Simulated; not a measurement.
# C2OH4, PBEsol: a self-consistent calculation at fixed positions

Program: an electronic-structure code (development build), plane waves with its own PAW datasets. The system is an isolated atom, molecule or cluster in a periodic box.

## Input

Lengths are in Å, energies in eV and positions fractional. Keys for the starting density, mixing and convergence are left out.

```yaml
crystal:
  lattice:
    - [10.258247, 0.0, 0.0]
    - [0.0, 10.1623, 0.0]
    - [0.0, 0.0, 10.343394]
  atoms:
    - { symbol: C, position: [0.453156058, 0.488588138, 0.427152646] }
    - { symbol: O, position: [0.472833006, 0.386163863, 0.379402838] }
    - { symbol: C, position: [0.508930899, 0.532835687, 0.555106748] }
    - { symbol: H, position: [0.382551998, 0.553277979, 0.383724632] }
    - { symbol: H, position: [0.493446044, 0.455605849, 0.620597162] }
    - { symbol: H, position: [0.462981567, 0.613836137, 0.582769563] }
    - { symbol: H, position: [0.617448002, 0.541452794, 0.541037064] }
kpoints:
  mp_grid: { grid: [1, 1, 1], shift: [0.0, 0.0, 0.0] }
magnetization:
  spin_polarized: false
scf:
  occupations: { method: fermi_dirac, width: 0.0404 }
  lower_state_search: "off"
hamiltonian:
  pseudopotentials: { kind: paw }
  xc: pbesol
basis:
  ecutwfc: 420
```

## Result

- Free energy: -1115.8100 eV per cell, -159.4014 eV per atom (its zero depends on the PAW datasets)
- Energy extrapolated to zero smearing: -1115.8100 eV per cell
- Valence electrons: 18
- k-points at the start of the run: 1
- Spin: not polarised

Electrons near each atom are the smooth valence density's integral over a sphere (radii in Å: C 1.06, O 0.95, H 0.66). The spheres may overlap, only waves up to 11 Å⁻¹ are summed, and the values aren't ionic charges.

| Atom | Electrons |
|---|---|
| C 1 | 5.34 |
| O 2 | 6.01 |
| C 3 | 4.78 |
| H 4 | 0.90 |
| H 5 | 0.91 |
| H 6 | 1.00 |
| H 7 | 0.81 |

Long-wave Fourier components of the smooth valence density, as its integral over the cell times exp(-iG·r), in electrons:

| h k l | d, Å | Re | Im |
|---|---|---|---|
| 0 0 1 | 10.343 | -14.4 | -3.79 |
| 1 0 0 | 10.258 | -16.6 | -2.12 |
| 0 1 0 | 10.162 | -15.3 | -2.59 |
| 1 0 1 | 7.284 | 11.6 | 4.95 |
| 1 0 -1 | 7.284 | 14.9 | -1.95 |
| 0 1 1 | 7.249 | 9.31 | 4.31 |
| 0 1 -1 | 7.249 | 15.4 | -1.21 |
| 1 1 0 | 7.220 | 13.5 | 4.33 |
| 1 -1 0 | 7.220 | 14.7 | -0.85 |
| 1 1 1 | 5.920 | -6.54 | -4.96 |
| 1 1 -1 | 5.920 | -15.3 | -0.67 |
| 1 -1 1 | 5.920 | -13.3 | -2.49 |
| 1 -1 -1 | 5.920 | -10.3 | 3.18 |
| 0 0 2 | 5.172 | 6.09 | 4.74 |

This state isn't known to be the ground state.
